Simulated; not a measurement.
# O5K4B2Li2, PBE: a self-consistent calculation at fixed positions

Program: an electronic-structure code (development build), plane waves with its own PAW datasets. The cell is a crystal's, with a point defect. It was generated, and needn't be a real material.

## Input

Lengths are in Å, energies in eV and positions fractional. Keys for the starting density, mixing and convergence are left out.

```yaml
crystal:
  lattice:
    - [4.366353, 3.098773, 0.009467]
    - [4.397955, -3.144302, 0.012105]
    - [1.5834, -0.005204, -7.184968]
  atoms:
    - { symbol: O, position: [0.914092, 0.574257, 0.913228] }
    - { symbol: O, position: [0.426948, 0.100232, 0.085111] }
    - { symbol: K, position: [0.99638, 0.999258, 0.001784] }
    - { symbol: B, position: [0.479313, 0.217366, 0.218728] }
    - { symbol: B, position: [0.774748, 0.510511, 0.782808] }
    - { symbol: Li, position: [0.545427, 0.739447, 0.029331] }
    - { symbol: Li, position: [0.255871, 0.460381, 0.963589] }
    - { symbol: K, position: [0.488639, 0.162331, 0.673539] }
    - { symbol: K, position: [0.836652, 0.504803, 0.324607] }
    - { symbol: O, position: [0.371298, 0.499409, 0.214546] }
    - { symbol: O, position: [0.67089, 0.06339, 0.33425] }
    - { symbol: O, position: [0.939324, 0.314212, 0.664748] }
    - { symbol: K, position: [0.159362, 0.837411, 0.501497] }
kpoints:
  mp_grid: { grid: [4, 4, 3], shift: [0.0, 0.0, 0.0] }
magnetization:
  spin_polarized: false
scf:
  occupations: { method: fermi_dirac }
  lower_state_search: "off"
hamiltonian:
  pseudopotentials: { kind: paw }
  xc: pbe
basis:
  ecutwfc: 420
```

## Result

- Free energy: -9719.3879 eV per cell, -747.6452 eV per atom (its zero depends on the PAW datasets)
- Energy extrapolated to zero smearing: -9719.3879 eV per cell
- Valence electrons: 78
- k-points at the start of the run: 26
- Spin: not polarised

Electrons near each atom are the smooth valence density's integral over a sphere (radii in Å: O 0.95, K 1.40, B 1.15, Li 1.40). The spheres may overlap, only waves up to 11 Å⁻¹ are summed, and the values aren't ionic charges.

| Atom | Electrons |
|---|---|
| O 1 | 5.79 |
| O 2 | 5.87 |
| K 3 | 7.91 |
| B 4 | 5.09 |
| B 5 | 3.77 |
| Li 6 | 3.41 |
| Li 7 | 3.59 |
| K 8 | 7.90 |
| K 9 | 7.89 |
| O 10 | 5.79 |
| O 11 | 5.80 |
| O 12 | 5.74 |
| K 13 | 7.83 |

Long-wave Fourier components of the smooth valence density, as its integral over the cell times exp(-iG·r), in electrons:

| h k l | d, Å | Re | Im |
|---|---|---|---|
| 0 0 1 | 7.189 | 4.38 | -5.47 |
| 0 1 0 | 5.069 | -0.08 | -7.91 |
| 1 0 0 | 5.020 | 1.52 | 3.40 |
| 0 1 1 | 4.411 | 2.13 | 1.72 |
| 1 0 1 | 4.382 | -0.40 | 6.51 |
| 1 1 0 | 4.282 | -3.81 | 4.31 |
| 1 1 1 | 4.080 | 1.20 | -1.91 |
| 0 1 -1 | 3.918 | -4.22 | 0.95 |
| 1 0 -1 | 3.893 | -0.27 | -10.2 |
| 0 0 2 | 3.594 | 0.95 | -2.20 |
| 1 1 -1 | 3.376 | -11.8 | 4.22 |
| 0 1 2 | 3.123 | 1.78 | 4.04 |
| 1 -1 0 | 3.121 | -9.25 | -11.0 |
| 1 0 2 | 3.113 | -0.51 | 1.64 |

This state isn't known to be the ground state.
